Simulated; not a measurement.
# Cs2Lu2S4, a composed functional: a self-consistent calculation at fixed positions

Program: an electronic-structure code (development build), plane waves with its own PAW datasets. The cell is a known structure type with other elements put in, at an estimated volume. It was generated, and needn't be a real material.

## Input

Lengths are in Å, energies in eV and positions fractional. Keys for the starting density, mixing and convergence are left out.

```yaml
crystal:
  lattice:
    - [2.014041, 3.488419, 0.0]
    - [-2.014041, 3.488419, 0.0]
    - [0.0, 0.0, 15.676371]
  atoms:
    - { symbol: Cs, position: [0.33333, 0.33334, 0.25] }
    - { symbol: Cs, position: [0.66666, 0.66667, 0.75] }
    - { symbol: Lu, position: [0.0, 0.0, 0.0] }
    - { symbol: Lu, position: [0.0, 0.0, 0.5] }
    - { symbol: S, position: [0.33333, 0.33334, 0.5996] }
    - { symbol: S, position: [0.66666, 0.66667, 0.0996] }
    - { symbol: S, position: [0.33333, 0.33334, 0.9004] }
    - { symbol: S, position: [0.66667, 0.66667, 0.4004] }
kpoints:
  mp_grid: { grid: [5, 5, 2], shift: [0.0, 0.0, 0.0] }
magnetization:
  spin_polarized: false
scf:
  occupations: { method: gaussian, width: 0.0151 }
  lower_state_search: "off"
hamiltonian:
  pseudopotentials: { kind: paw }
  xc: { exchange: r2scan, correlation: pbe }
basis:
  ecutwfc: 500
```

## Result

- Free energy: -44494.2485 eV per cell, -5561.7811 eV per atom (its zero depends on the PAW datasets)
- Energy extrapolated to zero smearing: -44494.2485 eV per cell
- Valence electrons: 92
- k-points at the start of the run: 10
- Spin: not polarised

Electrons near each atom are the smooth valence density's integral over a sphere (radii in Å: Cs 1.40, Lu 1.40, S 1.32). The spheres may overlap, only waves up to 11 Å⁻¹ are summed, and the values aren't ionic charges.

| Atom | Electrons |
|---|---|
| Cs 1 | 6.73 |
| Cs 2 | 6.73 |
| Lu 3 | 22.66 |
| Lu 4 | 22.66 |
| S 5 | 5.41 |
| S 6 | 5.41 |
| S 7 | 5.41 |
| S 8 | 5.41 |

Long-wave Fourier components of the smooth valence density, as its integral over the cell times exp(-iG·r), in electrons:

| h k l | d, Å | Re | Im |
|---|---|---|---|
| 0 0 2 | 7.838 | 38.4 | 0.00 |
| 0 0 4 | 3.919 | 35.5 | 0.00 |
| 1 1 0 | 3.488 | 26.2 | 0.00 |
| 0 1 0 | 3.488 | 26.2 | 0.00 |
| 1 0 0 | 3.488 | 26.2 | 0.00 |
| 1 1 1 | 3.405 | -0.16 | 0.00 |
| 1 1 -1 | 3.405 | 0.16 | 0.00 |
| 0 1 1 | 3.405 | 0.16 | 0.00 |
| 0 1 -1 | 3.405 | -0.16 | 0.00 |
| 1 0 1 | 3.405 | 0.16 | 0.00 |
| 1 0 -1 | 3.405 | -0.16 | 0.00 |
| 1 1 2 | 3.187 | 36.9 | 0.00 |
| 1 1 -2 | 3.187 | 36.9 | 0.00 |
| 0 1 2 | 3.187 | 36.9 | 0.00 |

This state isn't known to be the ground state.
